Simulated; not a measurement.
# ZnP2K4, PBE: a self-consistent calculation at fixed positions

Program: an electronic-structure code (development build), plane waves with its own PAW datasets. The cell is a slab in vacuum. It was generated, and needn't be a real material.

## Input

Lengths are in Å, energies in eV and positions fractional. Keys for the starting density, mixing and convergence are left out.

```yaml
crystal:
  lattice:
    - [5.318524, 0.0, 0.0]
    - [-2.258787, 4.723286, 0.0]
    - [0.0, 0.0, 24.60105688]
  atoms:
    - { symbol: Zn, position: [0.888965, 0.101851, 0.4305137] }
    - { symbol: P, position: [0.877165, 0.095549, 0.347309] }
    - { symbol: P, position: [0.937888, 0.145106, 0.51608918] }
    - { symbol: K, position: [0.563199, 0.447868, 0.35673844] }
    - { symbol: K, position: [0.220789, 0.802649, 0.4924661] }
    - { symbol: K, position: [0.602556, 0.452261, 0.56105098] }
    - { symbol: K, position: [0.930652, 0.135308, 0.652691] }
kpoints:
  mp_grid: { grid: [4, 4, 1], shift: [0.0, 0.5, 0.0] }
magnetization:
  spin_polarized: false
scf:
  occupations: { method: fermi_dirac }
hamiltonian:
  pseudopotentials: { kind: paw }
  xc: pbe
basis:
  ecutwfc: 420
efield:
  axis: 3
  dipole_correction: true
```

## Result

- Free energy: -10981.6756 eV per cell, -1568.8108 eV per atom (its zero depends on the PAW datasets)
- Energy extrapolated to zero smearing: -10981.5777 eV per cell
- Valence electrons: 58
- k-points at the start of the run: 8
- Spin: not polarised

Electrons near each atom are the smooth valence density's integral over a sphere (radii in Å: Zn 1.40, P 1.39, K 1.40). The spheres may overlap, only waves up to 11 Å⁻¹ are summed, and the values aren't ionic charges.

| Atom | Electrons |
|---|---|
| Zn 1 | 11.77 |
| P 2 | 4.47 |
| P 3 | 4.58 |
| K 4 | 7.86 |
| K 5 | 7.90 |
| K 6 | 7.86 |
| K 7 | 7.81 |

Long-wave Fourier components of the smooth valence density, as its integral over the cell times exp(-iG·r), in electrons:

| h k l | d, Å | Re | Im |
|---|---|---|---|
| 0 0 1 | 24.601 | -46.3 | -5.43 |
| 0 0 2 | 12.300 | 20.4 | 7.69 |
| 0 0 3 | 8.200 | 0.82 | -5.82 |
| 0 0 4 | 6.150 | -6.00 | 1.66 |
| 0 0 5 | 4.920 | -1.10 | 1.94 |
| 1 0 0 | 4.798 | 9.41 | 13.3 |
| 0 1 0 | 4.723 | 7.06 | -13.7 |
| 1 0 1 | 4.709 | -5.16 | -6.30 |
| 1 0 -1 | 4.709 | -10.2 | -11.8 |
| 0 1 1 | 4.639 | -6.40 | 9.57 |
| 0 1 -1 | 4.639 | -5.58 | 8.58 |
| 1 0 2 | 4.470 | 0.67 | -0.76 |
| 1 0 -2 | 4.470 | 7.35 | -0.20 |
| 1 -1 0 | 4.464 | 8.70 | 9.63 |

This state isn't known to be the ground state.
